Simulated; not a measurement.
# InSiS2, PBE: a self-consistent calculation at fixed positions

Program: an electronic-structure code (development build), plane waves with its own PAW datasets. The cell is a known structure type with other elements put in, then strained and with its atoms displaced. It was generated, and needn't be a real material.

## Input

Lengths are in Å, energies in eV and positions fractional. Keys for the starting density, mixing and convergence are left out.

```yaml
crystal:
  lattice:
    - [1.840093, 3.193272, 0.004737]
    - [-1.830754, 3.18788, -0.003488]
    - [0.011226, -2.125794, 6.420677]
  atoms:
    - { symbol: In, position: [0.975368, 0.017578, 0.988832] }
    - { symbol: Si, position: [0.504728, 0.476125, 0.511217] }
    - { symbol: S, position: [0.258935, 0.251992, 0.779412] }
    - { symbol: S, position: [0.758502, 0.738779, 0.212793] }
kpoints:
  mp_grid: { grid: [6, 6, 3], shift: [0.0, 0.5, 0.0] }
magnetization:
  spin_polarized: false
scf:
  occupations: { method: fermi_dirac }
  lower_state_search: "off"
hamiltonian:
  pseudopotentials: { kind: paw }
  xc: pbe
basis:
  ecutwfc: 420
```

## Result

- Free energy: -8037.1910 eV per cell, -2009.2977 eV per atom (its zero depends on the PAW datasets)
- Energy extrapolated to zero smearing: -8037.1636 eV per cell
- Valence electrons: 29
- k-points at the start of the run: 54
- Spin: not polarised

Electrons near each atom are the smooth valence density's integral over a sphere (radii in Å: In 1.40, Si 1.40, S 1.32). The spheres may overlap, only waves up to 11 Å⁻¹ are summed, and the values aren't ionic charges.

| Atom | Electrons |
|---|---|
| In 1 | 11.70 |
| Si 2 | 2.77 |
| S 3 | 5.46 |
| S 4 | 5.39 |

Long-wave Fourier components of the smooth valence density, as its integral over the cell times exp(-iG·r), in electrons:

| h k l | d, Å | Re | Im |
|---|---|---|---|
| 0 0 1 | 6.421 | 10.3 | 1.01 |
| 0 0 2 | 3.211 | 3.74 | 0.68 |
| 1 1 -1 | 3.147 | 5.79 | -0.35 |
| 1 0 0 | 3.145 | 6.62 | 1.24 |
| 0 1 0 | 3.134 | 6.43 | -1.01 |
| 1 1 0 | 3.029 | 3.23 | 0.58 |
| 0 1 -1 | 3.021 | 3.18 | -1.18 |
| 1 0 -1 | 3.021 | 3.36 | 1.09 |
| 1 0 1 | 2.662 | 11.3 | 1.31 |
| 1 1 -2 | 2.659 | 11.2 | -0.79 |
| 0 1 1 | 2.648 | 11.3 | -0.01 |
| 1 1 1 | 2.458 | 4.83 | 0.70 |
| 0 1 -2 | 2.456 | 4.29 | -1.64 |
| 1 0 -2 | 2.450 | 4.34 | 0.20 |

This state isn't known to be the ground state.
